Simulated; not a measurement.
# LiS, PBE: a self-consistent calculation at fixed positions

Program: an electronic-structure code (development build), plane waves with its own PAW datasets. The system is an isolated atom, molecule or cluster in a periodic box.

## Input

Lengths are in Å, energies in eV and positions fractional. Keys for the starting density, mixing and convergence are left out.

```yaml
crystal:
  lattice:
    - [10.159626, 0.0, 0.0]
    - [0.0, 10.159626, 0.0]
    - [0.0, 0.0, 10.159626]
  atoms:
    - { symbol: Li, position: [0.5, 0.5, 0.406532691], spin: 0.5 }
    - { symbol: S, position: [0.5, 0.5, 0.593467309], spin: 0.5 }
kpoints:
  mp_grid: { grid: [1, 1, 1], shift: [0.0, 0.0, 0.0] }
magnetization:
  spin_polarized: true
scf:
  occupations: { method: fermi_dirac }
hamiltonian:
  pseudopotentials: { kind: paw }
  xc: pbe
basis:
  ecutwfc: 420
```

## Result

- Free energy: -1105.0582 eV per cell, -552.5291 eV per atom (its zero depends on the PAW datasets)
- Energy extrapolated to zero smearing: -1104.9868 eV per cell
- Valence electrons: 9
- k-points at the start of the run: 1 (the crystal's symmetry wasn't imposed)
- Spin: collinear
- Total spin moment of the cell: about 1.0 μB

Electrons near each atom are the smooth valence density's integral over a sphere (radii in Å: Li 1.40, S 1.32). The spheres may overlap, only waves up to 11 Å⁻¹ are summed, and the values aren't ionic charges. The spin moments are the program's own, from other spheres that don't overlap.

| Atom | Electrons | Spin moment, μB |
|---|---|---|
| Li 1 | 3.07 | 0.01 |
| S 2 | 5.10 | 0.33 |

Long-wave Fourier components of the smooth valence density, as its integral over the cell times exp(-iG·r), in electrons:

| h k l | d, Å | Re | Im |
|---|---|---|---|
| 0 0 1 | 10.160 | -7.07 | 2.12 |
| 0 1 0 | 10.160 | -8.38 | 0.00 |
| 1 0 0 | 10.160 | -8.38 | 0.00 |
| 0 1 1 | 7.184 | 6.59 | -1.87 |
| 0 1 -1 | 7.184 | 6.59 | 1.87 |
| 1 0 1 | 7.184 | 6.59 | -1.87 |
| 1 0 -1 | 7.184 | 6.59 | 1.87 |
| 1 1 0 | 7.184 | 7.82 | 0.00 |
| 1 -1 0 | 7.184 | 7.82 | 0.00 |
| 1 1 1 | 5.866 | -6.16 | 1.66 |
| 1 1 -1 | 5.866 | -6.16 | -1.66 |
| 1 -1 1 | 5.866 | -6.16 | 1.66 |
| 1 -1 -1 | 5.866 | -6.16 | -1.66 |
| 0 0 2 | 5.080 | 2.93 | -2.34 |

This state isn't known to be the ground state.
